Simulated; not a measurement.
# Pd4Te8, a composed functional: a self-consistent calculation at fixed positions

Program: an electronic-structure code (development build), plane waves with its own PAW datasets. The cell is a known structure type with other elements put in, at an estimated volume. It was generated, and needn't be a real material.

## Input

Lengths are in Å, energies in eV and positions fractional. Keys for the starting density, mixing and convergence are left out.

```yaml
crystal:
  lattice:
    - [6.717588, 0.0, 0.0]
    - [0.0, 6.717588, 0.0]
    - [0.0, 0.0, 6.717588]
  atoms:
    - { symbol: Pd, position: [0.0, 0.0, 0.0] }
    - { symbol: Pd, position: [0.5, 0.0, 0.5] }
    - { symbol: Pd, position: [0.5, 0.5, 0.0] }
    - { symbol: Pd, position: [0.0, 0.5, 0.5] }
    - { symbol: Te, position: [0.371, 0.371, 0.371] }
    - { symbol: Te, position: [0.129, 0.629, 0.871] }
    - { symbol: Te, position: [0.871, 0.129, 0.629] }
    - { symbol: Te, position: [0.629, 0.871, 0.129] }
    - { symbol: Te, position: [0.629, 0.629, 0.629] }
    - { symbol: Te, position: [0.871, 0.371, 0.129] }
    - { symbol: Te, position: [0.129, 0.871, 0.371] }
    - { symbol: Te, position: [0.371, 0.129, 0.871] }
kpoints:
  mp_grid: { grid: [3, 3, 3], shift: [0.0, 0.0, 0.0] }
magnetization:
  spin_polarized: false
scf:
  occupations: { method: fermi_dirac }
  lower_state_search: "off"
hamiltonian:
  pseudopotentials: { kind: paw }
  xc: { exchange: r2scan, correlation: pbe }
basis:
  ecutwfc: 500
```

## Result

- Free energy: -83899.6829 eV per cell, -6991.6402 eV per atom (its zero depends on the PAW datasets)
- Energy extrapolated to zero smearing: -83899.5900 eV per cell
- Valence electrons: 200
- k-points at the start of the run: 4
- Spin: not polarised

Electrons near each atom are the smooth valence density's integral over a sphere (radii in Å: Pd 1.40, Te 1.40). The spheres may overlap, only waves up to 11 Å⁻¹ are summed, and the values aren't ionic charges.

| Atom | Electrons |
|---|---|
| Pd 1 | 17.29 |
| Pd 2 | 17.29 |
| Pd 3 | 17.29 |
| Pd 4 | 17.29 |
| Te 5 | 14.02 |
| Te 6 | 14.02 |
| Te 7 | 14.02 |
| Te 8 | 14.02 |
| Te 9 | 14.02 |
| Te 10 | 14.02 |
| Te 11 | 14.02 |
| Te 12 | 14.02 |

Long-wave Fourier components of the smooth valence density, as the integral over the cell of the density times exp(-iG·r), in electrons:

| h k l | d, Å | Re | Im |
|---|---|---|---|
| 1 1 1 | 3.878 | 25.5 | 0.00 |
| 1 1 -1 | 3.878 | 25.5 | 0.00 |
| 1 -1 1 | 3.878 | 25.5 | 0.00 |
| 1 -1 -1 | 3.878 | 25.5 | 0.00 |
| 0 0 2 | 3.359 | 46.5 | 0.00 |
| 0 2 0 | 3.359 | 46.5 | 0.00 |
| 2 0 0 | 3.359 | 46.5 | 0.00 |
| 0 2 1 | 3.004 | 54.1 | 0.00 |
| 0 2 -1 | 3.004 | -54.1 | 0.00 |
| 1 0 2 | 3.004 | 54.1 | 0.00 |
| 1 0 -2 | 3.004 | -54.1 | 0.00 |
| 2 1 0 | 3.004 | 54.1 | 0.00 |
| 2 -1 0 | 3.004 | -54.1 | 0.00 |
| 1 1 2 | 2.742 | -34.3 | 0.00 |

This state isn't known to be the ground state.
